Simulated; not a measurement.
# MoKRb2F6, PBE: a self-consistent calculation at fixed positions

Program: an electronic-structure code (development build), plane waves with its own PAW datasets. The cell matches entry 1527539 of the Crystallography Open Database, at 1.029 times its volume per atom.

## Input

Lengths are in Å, energies in eV and positions fractional. Keys for the starting density, mixing and convergence are left out.

```yaml
crystal:
  lattice:
    - [0.0, 4.498246, 4.498246]
    - [4.498246, 0.0, 4.498246]
    - [4.498246, 4.498246, 0.0]
  atoms:
    - { symbol: Mo, position: [0.0, 0.0, 0.0] }
    - { symbol: K, position: [0.5, 0.5, 0.5] }
    - { symbol: Rb, position: [0.25, 0.25, 0.25] }
    - { symbol: Rb, position: [0.75, 0.75, 0.75] }
    - { symbol: F, position: [0.773, 0.227, 0.227] }
    - { symbol: F, position: [0.227, 0.773, 0.227] }
    - { symbol: F, position: [0.227, 0.773, 0.773] }
    - { symbol: F, position: [0.773, 0.227, 0.773] }
    - { symbol: F, position: [0.227, 0.227, 0.773] }
    - { symbol: F, position: [0.773, 0.773, 0.227] }
kpoints:
  mp_grid: { grid: [4, 4, 4], shift: [0.0, 0.0, 0.0] }
magnetization:
  spin_polarized: false
scf:
  occupations: { method: gaussian, width: 0.1865 }
  lower_state_search: "off"
hamiltonian:
  pseudopotentials: { kind: paw }
  xc: pbe
basis:
  ecutwfc: 420
```

## Result

- Free energy: -17886.8121 eV per cell, -1788.6812 eV per atom (its zero depends on the PAW datasets)
- Energy extrapolated to zero smearing: -17886.6596 eV per cell
- Valence electrons: 83
- k-points at the start of the run: 8
- Spin: not polarised

Electrons near each atom are the smooth valence density's integral over a sphere (radii in Å: Mo 1.40, K 1.40, Rb 1.40, F 0.96). The spheres may overlap, only waves up to 11 Å⁻¹ are summed, and the values aren't ionic charges.

| Atom | Electrons |
|---|---|
| Mo 1 | 12.90 |
| K 2 | 7.97 |
| Rb 3 | 7.44 |
| Rb 4 | 7.44 |
| F 5 | 6.72 |
| F 6 | 6.72 |
| F 7 | 6.72 |
| F 8 | 6.72 |
| F 9 | 6.72 |
| F 10 | 6.72 |

Long-wave Fourier components of the smooth valence density, as its integral over the cell times exp(-iG·r), in electrons:

| h k l | d, Å | Re | Im |
|---|---|---|---|
| 0 0 1 | 5.194 | 9.56 | 0.00 |
| 0 1 0 | 5.194 | 9.56 | 0.00 |
| 1 0 0 | 5.194 | 9.56 | 0.00 |
| 1 1 1 | 5.194 | 9.56 | 0.00 |
| 0 1 1 | 4.498 | 18.2 | 0.00 |
| 1 0 1 | 4.498 | 18.2 | 0.00 |
| 1 1 0 | 4.498 | 18.2 | 0.00 |
| 1 2 1 | 3.181 | 12.0 | 0.00 |
| 2 1 1 | 3.181 | 12.0 | 0.00 |
| 0 1 -1 | 3.181 | 12.0 | 0.00 |
| 1 0 -1 | 3.181 | 12.0 | 0.00 |
| 1 1 2 | 3.181 | 12.0 | 0.00 |
| 1 -1 0 | 3.181 | 12.0 | 0.00 |
| 0 1 2 | 2.712 | 0.91 | 0.00 |

This state isn't known to be the ground state.
